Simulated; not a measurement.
# CrF6Li2, r2SCAN +U: a self-consistent calculation at fixed positions

Program: an electronic-structure code (development build), plane waves with its own PAW datasets. The cell is a known structure type with other elements put in, at an estimated volume. It was generated, and needn't be a real material.

## Input

Lengths are in Å, energies in eV and positions fractional. Keys for the starting density, mixing and convergence are left out.

```yaml
crystal:
  lattice:
    - [2.417761, 4.187684, 0.0]
    - [-2.417761, 4.187684, 0.0]
    - [0.0, 0.0, 4.498242]
  atoms:
    - { symbol: Cr, position: [0.0, 0.0, 0.0] }
    - { symbol: F, position: [0.329, 0.671, 0.259] }
    - { symbol: F, position: [0.0, 0.329, 0.259] }
    - { symbol: F, position: [0.671, 0.0, 0.259] }
    - { symbol: F, position: [0.0, 0.671, 0.741] }
    - { symbol: F, position: [0.671, 0.329, 0.741] }
    - { symbol: F, position: [0.329, 0.0, 0.741] }
    - { symbol: Li, position: [0.3333, 0.3334, 0.5] }
    - { symbol: Li, position: [0.6667, 0.6666, 0.5] }
kpoints:
  mp_grid: { grid: [4, 4, 4], shift: [0.0, 0.0, 0.5] }
magnetization:
  spin_polarized: true
scf:
  occupations: { method: gaussian, width: 0.0156 }
hamiltonian:
  pseudopotentials: { kind: paw }
  xc: r2scan
  hubbard:
    projectors: all-electron-ortho-atomic
    sites: [{ species: Cr, l: d, u_eff: 6.06 }]
    double_counting: amf
basis:
  ecutwfc: 500
```

## Result

- Free energy: -8661.9366 eV per cell, -962.4374 eV per atom (its zero depends on the PAW datasets)
- Energy extrapolated to zero smearing: -8661.9366 eV per cell
- Valence electrons: 62
- k-points at the start of the run: 32 (the crystal's symmetry wasn't imposed)
- Spin: collinear
- Total spin moment of the cell: about 0.0 μB

Electrons near each atom are the smooth valence density's integral over a sphere (radii in Å: Cr 1.40, F 0.96, Li 1.40). The spheres may overlap, only waves up to 11 Å⁻¹ are summed, and the values aren't ionic charges. The spin moments are the program's own, from other spheres that don't overlap.

| Atom | Electrons | Spin moment, μB |
|---|---|---|
| Cr 1 | 13.48 | 0.00 |
| F 2 | 6.72 | 0.03 |
| F 3 | 6.72 | 0.00 |
| F 4 | 6.72 | -0.02 |
| F 5 | 6.72 | 0.00 |
| F 6 | 6.72 | 0.03 |
| F 7 | 6.72 | -0.02 |
| Li 8 | 3.93 | 0.00 |
| Li 9 | 3.93 | 0.00 |

Eigenvalues of the Hubbard occupation matrices (spin up; spin down):

- Cr 1 3d: 0.10 0.19 0.30 0.35 0.98; 0.10 0.19 0.30 0.35 0.98

Long-wave Fourier components of the smooth valence density, as its integral over the cell times exp(-iG·r), in electrons:

| h k l | d, Å | Re | Im |
|---|---|---|---|
| 0 0 1 | 4.498 | 4.40 | 0.00 |
| 0 1 0 | 4.188 | 9.05 | 0.00 |
| 1 0 0 | 4.188 | 9.05 | 0.00 |
| 1 1 0 | 4.188 | 9.06 | 0.00 |
| 0 1 1 | 3.065 | 10.9 | 0.00 |
| 0 1 -1 | 3.065 | 10.9 | 0.00 |
| 1 0 1 | 3.065 | 10.9 | 0.00 |
| 1 0 -1 | 3.065 | 10.9 | 0.00 |
| 1 1 1 | 3.065 | 10.9 | 0.00 |
| 1 1 -1 | 3.065 | 10.9 | 0.00 |
| 1 -1 0 | 2.418 | -3.24 | 0.00 |
| 1 2 0 | 2.418 | -3.24 | 0.00 |
| 2 1 0 | 2.418 | -3.24 | 0.00 |
| 0 0 2 | 2.249 | -16.2 | 0.00 |

This state isn't known to be the ground state.
